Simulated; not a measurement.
# F6Be3, HSE06: a self-consistent calculation at fixed positions

Program: an electronic-structure code (development build), plane waves with its own PAW datasets. The cell is strained, with displaced atoms. It was generated, and needn't be a real material.

## Input

Lengths are in Å, energies in eV and positions fractional. Keys for the starting density, mixing and convergence are left out.

```yaml
crystal:
  lattice:
    - [2.369442, 3.947816, -0.004747]
    - [-2.305735, 3.911035, -0.034453]
    - [0.032518, -0.024774, 5.295418]
  atoms:
    - { symbol: F, position: [0.422838, 0.85778, 0.187753] }
    - { symbol: F, position: [0.739416, 0.411326, 0.535337] }
    - { symbol: F, position: [0.854875, 0.730747, 0.868075] }
    - { symbol: F, position: [0.276616, 0.138951, 0.79555] }
    - { symbol: F, position: [0.149158, 0.580261, 0.454226] }
    - { symbol: F, position: [0.585714, 0.27846, 0.116716] }
    - { symbol: Be, position: [0.428874, 0.531653, 0.338658] }
    - { symbol: Be, position: [0.000234, 0.460982, 0.660918] }
    - { symbol: Be, position: [0.549756, 0.992569, 0.988274] }
kpoints:
  mp_grid: { grid: [3, 3, 2], shift: [0, 0, 0] }
magnetization:
  spin_polarized: false
scf:
  occupations: { method: fermi_dirac }
hamiltonian:
  pseudopotentials: { kind: paw }
  xc: hse06
basis:
  ecutwfc: 420
```

## Result

The hybrid ran on the mesh above. Its free energy and density were then corrected to a 5×5×4 mesh, by adding the change that a PBE run showed between the two meshes.

- Free energy: -5140.0093 eV per cell, -571.1121 eV per atom (its zero depends on the PAW datasets)
- Valence electrons: 48
- k-points at the start of the run: 10
- Spin: not polarised

Electrons near each atom are the smooth valence density's integral over a sphere (radii in Å: F 0.96, Be 1.31). The spheres may overlap, only waves up to 11 Å⁻¹ are summed, and the values aren't ionic charges.

| Atom | Electrons |
|---|---|
| F 1 | 6.86 |
| F 2 | 6.87 |
| F 3 | 6.89 |
| F 4 | 6.87 |
| F 5 | 6.94 |
| F 6 | 6.87 |
| Be 7 | 6.17 |
| Be 8 | 6.21 |
| Be 9 | 6.89 |

Long-wave Fourier components of the smooth valence density, as its integral over the cell times exp(-iG·r), in electrons:

| h k l | d, Å | Re | Im |
|---|---|---|---|
| 0 0 1 | 5.295 | 0.98 | 0.32 |
| 1 0 0 | 4.046 | -5.49 | 0.20 |
| 0 1 0 | 3.989 | -5.32 | -0.17 |
| 1 1 0 | 3.929 | -5.65 | -0.13 |
| 1 0 1 | 3.224 | -8.08 | 11.1 |
| 0 1 -1 | 3.211 | 9.77 | -0.30 |
| 1 0 -1 | 3.206 | -5.70 | -7.65 |
| 1 1 -1 | 3.170 | -6.46 | 11.1 |
| 0 1 1 | 3.162 | 13.6 | 1.21 |
| 1 1 1 | 3.140 | -4.20 | -8.22 |
| 0 0 2 | 2.647 | 1.11 | -0.22 |
| 1 -1 0 | 2.337 | -6.22 | -11.3 |
| 2 1 0 | 2.301 | -4.80 | 11.5 |
| 1 2 0 | 2.269 | -6.41 | -12.1 |

This state isn't known to be the ground state.
